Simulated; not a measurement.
# LaNi2B2, PBE: a self-consistent calculation at fixed positions

Program: an electronic-structure code (development build), plane waves with its own PAW datasets. The cell is a known structure type with other elements put in, then strained and with its atoms displaced. It was generated, and needn't be a real material.

## Input

Lengths are in Å, energies in eV and positions fractional. Keys for the starting density, mixing and convergence are left out.

```yaml
crystal:
  lattice:
    - [0.104482, 3.705996, 0.020462]
    - [3.562218, 0.104482, -0.028109]
    - [1.866493, 1.881113, -4.560348]
  atoms:
    - { symbol: La, position: [0.979446, 0.996918, 0.022571] }
    - { symbol: Ni, position: [0.76789, 0.280999, 0.516585] }
    - { symbol: Ni, position: [0.244933, 0.762373, 0.511181] }
    - { symbol: B, position: [0.370781, 0.377015, 0.254461] }
    - { symbol: B, position: [0.629557, 0.624451, 0.758951] }
kpoints:
  mp_grid: { grid: [5, 6, 4], shift: [0.5, 0.0, 0.0] }
magnetization:
  spin_polarized: false
scf:
  occupations: { method: fermi_dirac }
  lower_state_search: "off"
hamiltonian:
  pseudopotentials: { kind: paw }
  xc: pbe
basis:
  ecutwfc: 420
```

## Result

- Free energy: -18242.1408 eV per cell, -3648.4282 eV per atom (its zero depends on the PAW datasets)
- Energy extrapolated to zero smearing: -18242.0727 eV per cell
- Valence electrons: 53
- k-points at the start of the run: 62
- Spin: not polarised

Electrons near each atom are the smooth valence density's integral over a sphere (radii in Å: La 1.40, Ni 1.38, B 1.15). The spheres may overlap, only waves up to 11 Å⁻¹ are summed, and the values aren't ionic charges.

| Atom | Electrons |
|---|---|
| La 1 | 8.48 |
| Ni 2 | 18.21 |
| Ni 3 | 18.18 |
| B 4 | 2.80 |
| B 5 | 2.83 |

Long-wave Fourier components of the smooth valence density, as its integral over the cell times exp(-iG·r), in electrons:

| h k l | d, Å | Re | Im |
|---|---|---|---|
| 0 0 1 | 4.556 | -24.5 | 1.77 |
| 1 0 0 | 3.443 | 4.78 | 0.57 |
| 1 0 1 | 3.415 | -0.02 | 0.38 |
| 0 1 1 | 3.332 | 4.61 | -0.97 |
| 0 1 0 | 3.296 | 0.83 | 0.32 |
| 1 1 1 | 2.642 | -19.0 | 6.50 |
| 1 -1 0 | 2.494 | -19.8 | -2.07 |
| 1 0 -1 | 2.361 | 2.21 | 0.63 |
| 1 0 2 | 2.335 | 5.81 | -0.97 |
| 0 1 2 | 2.328 | 1.26 | -0.01 |
| 0 1 -1 | 2.292 | 4.18 | 0.36 |
| 1 1 2 | 2.289 | 23.7 | -8.18 |
| 1 1 0 | 2.282 | 24.7 | -3.73 |
| 0 0 2 | 2.278 | 23.2 | -4.47 |

This state isn't known to be the ground state.
